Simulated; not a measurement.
# Cl6Ti2Cs2, r2SCAN: a self-consistent calculation at fixed positions

Program: an electronic-structure code (development build), plane waves with its own PAW datasets. The cell is a crystal's, with a point defect. It was generated, and needn't be a real material.

## Input

Lengths are in Å, energies in eV and positions fractional. Keys for the starting density, mixing and convergence are left out.

```yaml
crystal:
  lattice:
    - [3.829257, 6.562723, 0.026408]
    - [-3.647785, 6.45795, -0.112899]
    - [0.115671, -0.041463, 6.358858]
  atoms:
    - { symbol: Cl, position: [0.17096, 0.152088, 0.250103] }
    - { symbol: Cl, position: [0.823439, 0.326721, 0.758551] }
    - { symbol: Cl, position: [0.672186, 0.164461, 0.249393] }
    - { symbol: Ti, position: [0.816469, 0.857961, 0.752688] }
    - { symbol: Cl, position: [0.174792, 0.667681, 0.266762] }
    - { symbol: Cl, position: [0.335114, 0.769382, 0.776884] }
    - { symbol: Ti, position: [0.009968, 0.996205, 0.985448] }
    - { symbol: Cl, position: [0.990071, 0.006813, 0.498262] }
    - { symbol: Cs, position: [0.320499, 0.336738, 0.76583] }
    - { symbol: Cs, position: [0.69609, 0.645667, 0.252733] }
kpoints:
  mp_grid: { grid: [3, 3, 3], shift: [0.5, 0.0, 0.5] }
magnetization:
  spin_polarized: false
scf:
  occupations: { method: fermi_dirac, width: 0.0467 }
  lower_state_search: "off"
hamiltonian:
  pseudopotentials: { kind: paw }
  xc: r2scan
basis:
  ecutwfc: 500
```

## Result

- Free energy: -22890.6802 eV per cell, -2289.0680 eV per atom (its zero depends on the PAW datasets)
- Energy extrapolated to zero smearing: -22890.6714 eV per cell
- Valence electrons: 84
- k-points at the start of the run: 14
- Spin: not polarised

Electrons near each atom are the smooth valence density's integral over a sphere (radii in Å: Cl 1.28, Ti 1.40, Cs 1.40). The spheres may overlap, only waves up to 11 Å⁻¹ are summed, and the values aren't ionic charges.

| Atom | Electrons |
|---|---|
| Cl 1 | 6.21 |
| Cl 2 | 6.21 |
| Cl 3 | 6.18 |
| Ti 4 | 10.51 |
| Cl 5 | 6.19 |
| Cl 6 | 6.21 |
| Ti 7 | 10.47 |
| Cl 8 | 6.22 |
| Cs 9 | 6.67 |
| Cs 10 | 6.67 |

Long-wave Fourier components of the smooth valence density, as its integral over the cell times exp(-iG·r), in electrons:

| h k l | d, Å | Re | Im |
|---|---|---|---|
| 1 0 0 | 6.560 | 17.9 | 4.08 |
| 1 1 0 | 6.508 | 16.7 | 5.19 |
| 0 1 0 | 6.402 | 16.7 | 3.26 |
| 0 0 1 | 6.355 | 5.78 | 4.81 |
| 1 0 1 | 4.624 | -0.21 | 0.07 |
| 0 1 -1 | 4.600 | 7.25 | -2.05 |
| 1 1 -1 | 4.579 | 9.67 | -1.69 |
| 1 1 1 | 4.516 | -1.10 | -0.10 |
| 1 0 -1 | 4.507 | 6.76 | -2.74 |
| 0 1 1 | 4.426 | 0.61 | 2.37 |
| 2 1 0 | 3.799 | 8.51 | -2.31 |
| 1 -1 0 | 3.736 | 15.8 | 2.62 |
| 1 2 0 | 3.707 | 7.11 | 4.49 |
| 2 0 0 | 3.280 | -9.68 | 2.87 |

This state isn't known to be the ground state.
